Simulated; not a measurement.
# V2Rb2Br6, PBE: a self-consistent calculation at fixed positions

Program: an electronic-structure code (development build), plane waves with its own PAW datasets. The cell matches entry 1530069 of the Crystallography Open Database, at 1.022 times its volume per atom.

## Input

Lengths are in Å, energies in eV and positions fractional. Keys for the starting density, mixing and convergence are left out.

```yaml
crystal:
  lattice:
    - [7.462985, 0.0, 0.0]
    - [-3.731493, 6.463138, 0.0]
    - [0.0, 0.0, 6.326613]
  atoms:
    - { symbol: V, position: [0.0, 0.0, 0.0] }
    - { symbol: V, position: [0.0, 0.0, 0.5] }
    - { symbol: Rb, position: [0.3333, 0.6667, 0.75] }
    - { symbol: Rb, position: [0.6666, 0.3333, 0.25] }
    - { symbol: Br, position: [0.1666, 0.3332, 0.25] }
    - { symbol: Br, position: [0.8334, 0.1666, 0.75] }
    - { symbol: Br, position: [0.6668, 0.8334, 0.25] }
    - { symbol: Br, position: [0.8334, 0.6668, 0.75] }
    - { symbol: Br, position: [0.1666, 0.8334, 0.25] }
    - { symbol: Br, position: [0.3332, 0.1666, 0.75] }
kpoints:
  mp_grid: { grid: [3, 3, 3], shift: [0.0, 0.0, 0.0] }
magnetization:
  spin_polarized: false
scf:
  occupations: { method: fermi_dirac }
  lower_state_search: "off"
hamiltonian:
  pseudopotentials: { kind: paw }
  xc: pbe
basis:
  ecutwfc: 420
```

## Result

- Free energy: -29068.6518 eV per cell, -2906.8652 eV per atom (its zero depends on the PAW datasets)
- Energy extrapolated to zero smearing: -29068.3798 eV per cell
- Valence electrons: 86
- k-points at the start of the run: 8
- Spin: not polarised

Electrons near each atom are the smooth valence density's integral over a sphere (radii in Å: V 1.40, Rb 1.40, Br 1.40). The spheres may overlap, only waves up to 11 Å⁻¹ are summed, and the values aren't ionic charges.

| Atom | Electrons |
|---|---|
| V 1 | 11.87 |
| V 2 | 11.87 |
| Rb 3 | 7.43 |
| Rb 4 | 7.43 |
| Br 5 | 6.11 |
| Br 6 | 6.11 |
| Br 7 | 6.11 |
| Br 8 | 6.11 |
| Br 9 | 6.11 |
| Br 10 | 6.11 |

Long-wave Fourier components of the smooth valence density, as its integral over the cell times exp(-iG·r), in electrons:

| h k l | d, Å | Re | Im |
|---|---|---|---|
| 0 1 0 | 6.463 | 21.7 | 0.00 |
| 1 0 0 | 6.463 | 21.7 | 0.00 |
| 1 -1 0 | 6.463 | 21.7 | 0.00 |
| 0 1 1 | 4.521 | -2.24 | 0.00 |
| 0 1 -1 | 4.521 | 2.24 | 0.00 |
| 1 0 1 | 4.521 | 2.24 | 0.00 |
| 1 0 -1 | 4.521 | -2.24 | 0.00 |
| 1 -1 1 | 4.521 | -2.24 | 0.00 |
| 1 -1 -1 | 4.521 | 2.24 | 0.00 |
| 1 1 0 | 3.732 | 21.4 | 0.00 |
| 1 -2 0 | 3.732 | 21.4 | 0.00 |
| 2 -1 0 | 3.732 | 21.4 | 0.01 |
| 0 2 0 | 3.232 | 3.21 | 0.00 |
| 2 0 0 | 3.232 | 3.22 | 0.00 |

This state isn't known to be the ground state.
